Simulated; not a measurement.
# Y2F6Ag2Ba2, a composed functional: a self-consistent calculation at fixed positions

Program: an electronic-structure code (development build), plane waves with its own PAW datasets. The cell is a known structure type with other elements put in, at an estimated volume, with no exact symmetry. It was generated, and needn't be a real material.

## Input

Lengths are in Å, energies in eV and positions fractional. Keys for the starting density, mixing and convergence are left out.

```yaml
crystal:
  lattice:
    - [3.69614398, -0.01032698, -0.01147134]
    - [1.86516199, -6.18102616, -0.01906932]
    - [0.02878248, -0.02021566, -9.25691843]
  atoms:
    - { symbol: "Y", position: [0.057029, 0.964487, 0.003645] }
    - { symbol: "Y", position: [0.93616, 0.962323, 0.4939] }
    - { symbol: F, position: [0.652309, 0.71555, 0.961083] }
    - { symbol: F, position: [0.318383, 0.301837, 0.446276] }
    - { symbol: F, position: [0.431015, 0.240319, 0.06572] }
    - { symbol: F, position: [0.662219, 0.68752, 0.560274] }
    - { symbol: Ag, position: [0.53019, 0.911607, 0.78655] }
    - { symbol: Ag, position: [0.466023, 0.094845, 0.247373] }
    - { symbol: F, position: [0.023655, 0.847325, 0.243529] }
    - { symbol: F, position: [0.971284, 0.147368, 0.760611] }
    - { symbol: Ba, position: [0.263373, 0.504085, 0.754022] }
    - { symbol: Ba, position: [0.69413, 0.509103, 0.236648] }
kpoints:
  mp_grid: { grid: [5, 3, 2], shift: [0.5, 0.0, 0.0] }
magnetization:
  spin_polarized: false
scf:
  occupations: { method: fermi_dirac }
  lower_state_search: "off"
hamiltonian:
  pseudopotentials: { kind: paw }
  xc: { exchange: r2scan, correlation: pbe }
basis:
  ecutwfc: 500
```

## Result

- Free energy: -39717.8384 eV per cell, -3309.8199 eV per atom (its zero depends on the PAW datasets)
- Energy extrapolated to zero smearing: -39717.7371 eV per cell
- Valence electrons: 122
- k-points at the start of the run: 16
- Spin: not polarised

Electrons near each atom are the smooth valence density's integral over a sphere (radii in Å: Y 1.40, F 0.96, Ag 1.40, Ba 1.40). The spheres may overlap, only waves up to 11 Å⁻¹ are summed, and the values aren't ionic charges.

| Atom | Electrons |
|---|---|
| Y 1 | 8.98 |
| Y 2 | 8.78 |
| F 3 | 6.81 |
| F 4 | 6.72 |
| F 5 | 6.82 |
| F 6 | 6.74 |
| Ag 7 | 18.48 |
| Ag 8 | 18.59 |
| F 9 | 6.79 |
| F 10 | 6.75 |
| Ba 11 | 7.42 |
| Ba 12 | 7.41 |

Long-wave Fourier components of the smooth valence density, as its integral over the cell times exp(-iG·r), in electrons:

| h k l | d, Å | Re | Im |
|---|---|---|---|
| 0 0 1 | 9.257 | 6.13 | -1.86 |
| 0 1 0 | 6.176 | 33.5 | 3.88 |
| 0 1 1 | 5.148 | -8.92 | 1.05 |
| 0 1 -1 | 5.127 | 21.7 | 3.18 |
| 0 0 2 | 4.628 | -20.2 | 4.37 |
| 0 1 2 | 3.711 | -14.5 | 9.99 |
| 0 1 -2 | 3.696 | -9.87 | -1.28 |
| 1 1 0 | 3.546 | -19.7 | 3.58 |
| 1 0 0 | 3.535 | -20.8 | 1.73 |
| 1 1 1 | 3.320 | 15.5 | -4.57 |
| 1 0 1 | 3.308 | -10.5 | 1.22 |
| 1 1 -1 | 3.304 | -16.3 | -4.17 |
| 1 0 -1 | 3.298 | -0.28 | -2.76 |
| 0 2 0 | 3.088 | 5.10 | 0.30 |

This state isn't known to be the ground state.
